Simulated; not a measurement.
# Sb6Ti4Cu2, a composed functional: a self-consistent calculation at fixed positions

Program: an electronic-structure code (development build), plane waves with its own PAW datasets. The cell is a crystal's, with a point defect. It was generated, and needn't be a real material.

## Input

Lengths are in Å, energies in eV and positions fractional. Keys for the starting density, mixing and convergence are left out.

```yaml
crystal:
  lattice:
    - [8.131512, -0.038345, -0.091138]
    - [-0.019173, 3.995016, 0.070739]
    - [-0.100392, 0.155844, 8.764453]
  atoms:
    - { symbol: Sb, position: [0.998975, 0.499546, 0.384945] }
    - { symbol: Sb, position: [0.49264, 0.511063, 0.379481] }
    - { symbol: Ti, position: [0.245791, 0.988889, 0.612488] }
    - { symbol: Sb, position: [0.759545, 0.003908, 0.609977] }
    - { symbol: Ti, position: [0.003235, 0.512267, 0.734928] }
    - { symbol: Ti, position: [0.51114, 0.49896, 0.738857] }
    - { symbol: Sb, position: [0.248595, 0.98409, 0.262355] }
    - { symbol: Ti, position: [0.750933, 0.981684, 0.257975] }
    - { symbol: Sb, position: [0.249122, 0.510767, 0.007936] }
    - { symbol: Sb, position: [0.742255, 0.504579, 0.994335] }
    - { symbol: Cu, position: [0.991253, 0.015294, 0.995713] }
    - { symbol: Cu, position: [0.495517, 0.99191, 0.012071] }
kpoints:
  mp_grid: { grid: [3, 5, 2], shift: [0.5, 0.0, 0.0] }
magnetization:
  spin_polarized: false
scf:
  occupations: { method: fermi_dirac }
  lower_state_search: "off"
hamiltonian:
  pseudopotentials: { kind: paw }
  xc:
    exchange: { pbe: { weight: 1.0, kappa: 1.128, mu: 0.1288 } }
    correlation: lyp
basis:
  ecutwfc: 420
```

## Result

- Free energy: -61473.9643 eV per cell, -5122.8304 eV per atom (its zero depends on the PAW datasets)
- Energy extrapolated to zero smearing: -61473.7428 eV per cell
- Valence electrons: 176
- k-points at the start of the run: 16
- Spin: not polarised

Electrons near each atom are the smooth valence density's integral over a sphere (radii in Å: Sb 1.40, Ti 1.40, Cu 1.40). The spheres may overlap, only waves up to 11 Å⁻¹ are summed, and the values aren't ionic charges.

| Atom | Electrons |
|---|---|
| Sb 1 | 13.09 |
| Sb 2 | 13.09 |
| Ti 3 | 10.49 |
| Sb 4 | 13.07 |
| Ti 5 | 10.60 |
| Ti 6 | 10.56 |
| Sb 7 | 13.13 |
| Ti 8 | 10.58 |
| Sb 9 | 13.05 |
| Sb 10 | 13.10 |
| Cu 11 | 18.30 |
| Cu 12 | 18.33 |

Long-wave Fourier components of the smooth valence density, as its integral over the cell times exp(-iG·r), in electrons:

| h k l | d, Å | Re | Im |
|---|---|---|---|
| 0 0 1 | 8.759 | 21.2 | -6.44 |
| 1 0 0 | 8.130 | 0.73 | 0.55 |
| 1 0 -1 | 6.026 | 4.01 | -3.37 |
| 1 0 1 | 5.893 | -7.78 | 1.84 |
| 0 0 2 | 4.379 | 22.7 | 0.12 |
| 2 0 0 | 4.065 | 10.6 | 1.80 |
| 0 1 0 | 3.993 | 10.5 | 4.12 |
| 1 0 -2 | 3.892 | -0.82 | 0.75 |
| 1 0 2 | 3.820 | 1.71 | 4.56 |
| 2 0 -1 | 3.719 | 7.89 | -8.54 |
| 0 1 1 | 3.683 | 13.7 | -10.5 |
| 2 0 1 | 3.656 | 11.4 | 8.86 |
| 1 -1 0 | 3.597 | -0.14 | 2.81 |
| 0 1 -1 | 3.586 | 10.3 | 8.98 |

This state isn't known to be the ground state.
